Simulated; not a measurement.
# Sr4Mo2Mg2O12, PBE: a self-consistent calculation at fixed positions

Program: an electronic-structure code (development build), plane waves with its own PAW datasets. The cell is strained, with displaced atoms. It was generated, and needn't be a real material.

## Input

Lengths are in Å, energies in eV and positions fractional. Keys for the starting density, mixing and convergence are left out.

```yaml
crystal:
  lattice:
    - [-2.828141, 2.87298, 3.924174]
    - [5.611349, -0.072056, 0.016097]
    - [2.684788, 8.298207, -3.801767]
  atoms:
    - { symbol: Sr, position: [0.359626, 0.740828, 0.877793] }
    - { symbol: Sr, position: [0.849298, 0.718895, 0.382787] }
    - { symbol: Sr, position: [0.118062, 0.237296, 0.629718] }
    - { symbol: Sr, position: [0.619248, 0.234381, 0.123556] }
    - { symbol: Mo, position: [0.985291, 0.978777, 0.00402] }
    - { symbol: Mo, position: [0.502613, 0.008066, 0.493362] }
    - { symbol: Mg, position: [0.257972, 0.493125, 0.261215] }
    - { symbol: Mg, position: [0.754292, 0.50683, 0.753203] }
    - { symbol: O, position: [0.384565, 0.225266, 0.88346] }
    - { symbol: O, position: [0.865985, 0.241367, 0.393952] }
    - { symbol: O, position: [0.124151, 0.778663, 0.614235] }
    - { symbol: O, position: [0.617712, 0.770739, 0.111497] }
    - { symbol: O, position: [0.107281, 0.269956, 0.100138] }
    - { symbol: O, position: [0.603754, 0.263875, 0.60816] }
    - { symbol: O, position: [0.403072, 0.751194, 0.38437] }
    - { symbol: O, position: [0.880754, 0.716258, 0.89301] }
    - { symbol: O, position: [0.151436, 0.778594, 0.129504] }
    - { symbol: O, position: [0.666493, 0.797639, 0.621596] }
    - { symbol: O, position: [0.342594, 0.202337, 0.369598] }
    - { symbol: O, position: [0.864398, 0.206477, 0.86992] }
kpoints:
  mp_grid: { grid: [4, 4, 2], shift: [0.0, 0.5, 0.0] }
magnetization:
  spin_polarized: false
scf:
  occupations: { method: fermi_dirac, width: 0.0902 }
  lower_state_search: "off"
hamiltonian:
  pseudopotentials: { kind: paw }
  xc: pbe
basis:
  ecutwfc: 420
```

## Result

- Free energy: -34767.2817 eV per cell, -1738.3641 eV per atom (its zero depends on the PAW datasets)
- Energy extrapolated to zero smearing: -34767.2817 eV per cell
- Valence electrons: 160
- k-points at the start of the run: 16
- Spin: not polarised

Electrons near each atom are the smooth valence density's integral over a sphere (radii in Å: Sr 1.40, Mo 1.40, Mg 1.40, O 0.95). The spheres may overlap, only waves up to 11 Å⁻¹ are summed, and the values aren't ionic charges.

| Atom | Electrons |
|---|---|
| Sr 1 | 8.05 |
| Sr 2 | 8.07 |
| Sr 3 | 8.07 |
| Sr 4 | 8.07 |
| Mo 5 | 13.65 |
| Mo 6 | 13.92 |
| Mg 7 | 9.97 |
| Mg 8 | 10.10 |
| O 9 | 5.71 |
| O 10 | 5.80 |
| O 11 | 5.74 |
| O 12 | 5.77 |
| O 13 | 5.73 |
| O 14 | 5.75 |
| O 15 | 5.79 |
| O 16 | 5.77 |
| O 17 | 5.70 |
| O 18 | 5.71 |
| O 19 | 5.76 |
| O 20 | 5.72 |

Long-wave Fourier components of the smooth valence density, as its integral over the cell times exp(-iG·r), in electrons:

| h k l | d, Å | Re | Im |
|---|---|---|---|
| 0 0 1 | 8.986 | -0.39 | -0.16 |
| 1 -1 0 | 4.824 | -0.48 | -1.65 |
| 1 0 0 | 4.756 | -0.72 | 2.03 |
| 0 1 1 | 4.750 | -0.04 | 1.90 |
| 1 0 1 | 4.589 | 3.43 | 2.50 |
| 0 1 0 | 4.569 | 9.52 | 0.72 |
| 1 -1 -1 | 4.540 | 1.40 | -0.49 |
| 0 0 2 | 4.493 | 11.8 | 1.88 |
| 1 -1 1 | 4.009 | 29.2 | 2.21 |
| 0 1 2 | 3.907 | 30.0 | -2.48 |
| 1 0 -1 | 3.901 | 30.7 | -3.66 |
| 1 0 2 | 3.639 | 1.05 | 0.51 |
| 0 1 -1 | 3.621 | -0.66 | 1.51 |
| 1 -1 -2 | 3.562 | -0.76 | 1.43 |

This state isn't known to be the ground state.
